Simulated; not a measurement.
# Ni4As4, PBE +U: a self-consistent calculation at fixed positions

Program: an electronic-structure code (development build), plane waves with its own PAW datasets. The cell is a known structure type with other elements put in, at an estimated volume. It was generated, and needn't be a real material.

## Input

Lengths are in Å, energies in eV and positions fractional. Keys for the starting density, mixing and convergence are left out.

```yaml
crystal:
  lattice:
    - [6.061136, 0.0, 0.0]
    - [0.0, 5.468898, 0.0]
    - [0.0, 0.0, 3.391541]
  atoms:
    - { symbol: Ni, position: [0.19, 0.01, 0.25] }
    - { symbol: Ni, position: [0.81, 0.99, 0.75] }
    - { symbol: Ni, position: [0.69, 0.49, 0.75] }
    - { symbol: Ni, position: [0.31, 0.51, 0.25] }
    - { symbol: As, position: [0.58, 0.2, 0.25] }
    - { symbol: As, position: [0.42, 0.8, 0.75] }
    - { symbol: As, position: [0.08, 0.3, 0.75] }
    - { symbol: As, position: [0.92, 0.7, 0.25] }
kpoints:
  mp_grid: { grid: [3, 4, 5], shift: [0.0, 0.0, 0.5] }
magnetization:
  spin_polarized: false
scf:
  occupations: { method: gaussian, width: 0.0195 }
  lower_state_search: "off"
hamiltonian:
  pseudopotentials: { kind: paw }
  xc: pbe
  hubbard:
    projectors: all-electron-ortho-atomic
    sites: [{ species: As, l: p, u_eff: 5.11 }]
basis:
  ecutwfc: 420
```

## Result

- Free energy: -42770.5249 eV per cell, -5346.3156 eV per atom (its zero depends on the PAW datasets)
- Energy extrapolated to zero smearing: -42770.5236 eV per cell
- Valence electrons: 132
- k-points at the start of the run: 18
- Spin: not polarised

Electrons near each atom are the smooth valence density's integral over a sphere (radii in Å: Ni 1.38, As 1.40). The spheres may overlap, only waves up to 11 Å⁻¹ are summed, and the values aren't ionic charges.

| Atom | Electrons |
|---|---|
| Ni 1 | 17.86 |
| Ni 2 | 17.86 |
| Ni 3 | 17.86 |
| Ni 4 | 17.86 |
| As 5 | 14.29 |
| As 6 | 14.29 |
| As 7 | 14.29 |
| As 8 | 14.29 |

Eigenvalues of the Hubbard occupation matrices (for one spin):

- As 5 4p: 0.55 0.62 0.67
- As 6 4p: 0.55 0.62 0.67
- As 7 4p: 0.55 0.62 0.67
- As 8 4p: 0.55 0.62 0.67

Long-wave Fourier components of the smooth valence density, as the integral over the cell of the density times exp(-iG·r), in electrons:

| h k l | d, Å | Re | Im |
|---|---|---|---|
| 1 1 0 | 4.060 | 9.69 | 0.00 |
| 1 -1 0 | 4.060 | 9.69 | 0.00 |
| 2 0 0 | 3.031 | -18.2 | 0.00 |
| 1 0 1 | 2.960 | -31.1 | 0.00 |
| 1 0 -1 | 2.960 | 31.1 | 0.00 |
| 0 2 0 | 2.734 | 21.0 | 0.00 |
| 2 1 0 | 2.651 | -31.7 | 0.00 |
| 2 -1 0 | 2.651 | 31.7 | 0.00 |
| 1 1 1 | 2.603 | 29.0 | 0.00 |
| 1 1 -1 | 2.603 | -29.0 | 0.00 |
| 1 -1 1 | 2.603 | -29.0 | 0.00 |
| 1 -1 -1 | 2.603 | 29.0 | 0.00 |
| 1 2 0 | 2.493 | 4.26 | 0.00 |
| 1 -2 0 | 2.493 | -4.26 | 0.00 |

This state isn't known to be the ground state. Spin polarisation was switched off, and a magnetic state may lie much lower.
